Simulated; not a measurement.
# Hg3Se3, PBE: a self-consistent calculation at fixed positions

Program: an electronic-structure code (development build), plane waves with its own PAW datasets. The cell is a known structure type with other elements put in, at an estimated volume. It was generated, and needn't be a real material.

## Input

Lengths are in Å, energies in eV and positions fractional. Keys for the starting density, mixing and convergence are left out.

```yaml
crystal:
  lattice:
    - [4.35124, 0.0, 0.0]
    - [-2.17562, 3.768289, 0.0]
    - [0.0, 0.0, 9.968486]
  atoms:
    - { symbol: Hg, position: [0.7198, 0.0, 0.66667] }
    - { symbol: Hg, position: [0.0, 0.7198, 0.33334] }
    - { symbol: Hg, position: [0.2802, 0.2802, 0.0] }
    - { symbol: Se, position: [0.4889, 0.0, 0.16667] }
    - { symbol: Se, position: [0.0, 0.4889, 0.83334] }
    - { symbol: Se, position: [0.5111, 0.5111, 0.5] }
kpoints:
  mp_grid: { grid: [5, 5, 2], shift: [0.0, 0.0, 0.0] }
magnetization:
  spin_polarized: false
scf:
  occupations: { method: gaussian, width: 0.0207 }
  lower_state_search: "off"
hamiltonian:
  pseudopotentials: { kind: paw }
  xc: pbe
basis:
  ecutwfc: 420
```

## Result

- Free energy: -57848.6161 eV per cell, -9641.4360 eV per atom (its zero depends on the PAW datasets)
- Energy extrapolated to zero smearing: -57848.6161 eV per cell
- Valence electrons: 108
- k-points at the start of the run: 10
- Spin: not polarised

Electrons near each atom are the smooth valence density's integral over a sphere (radii in Å: Hg 1.40, Se 1.40). The spheres may overlap, only waves up to 11 Å⁻¹ are summed, and the values aren't ionic charges.

| Atom | Electrons |
|---|---|
| Hg 1 | 18.60 |
| Hg 2 | 18.60 |
| Hg 3 | 18.60 |
| Se 4 | 15.02 |
| Se 5 | 15.02 |
| Se 6 | 15.02 |

Long-wave Fourier components of the smooth valence density, as its integral over the cell times exp(-iG·r), in electrons:

| h k l | d, Å | Re | Im |
|---|---|---|---|
| 1 0 0 | 3.768 | -3.23 | 0.00 |
| 1 -1 0 | 3.768 | -3.23 | 0.00 |
| 0 1 0 | 3.768 | -3.23 | 0.00 |
| 1 0 1 | 3.525 | -9.06 | -15.7 |
| 1 0 -1 | 3.525 | 16.2 | -28.1 |
| 1 -1 1 | 3.525 | -32.5 | 0.00 |
| 1 -1 -1 | 3.525 | 18.1 | 0.00 |
| 0 1 1 | 3.525 | 16.2 | -28.1 |
| 0 1 -1 | 3.525 | -9.06 | -15.7 |
| 0 0 3 | 3.323 | 5.66 | 0.00 |
| 1 0 2 | 3.006 | -8.33 | 14.4 |
| 1 0 -2 | 3.006 | -28.2 | -48.9 |
| 1 -1 2 | 3.006 | 56.4 | 0.00 |
| 1 -1 -2 | 3.006 | 16.7 | 0.00 |

This state isn't known to be the ground state.
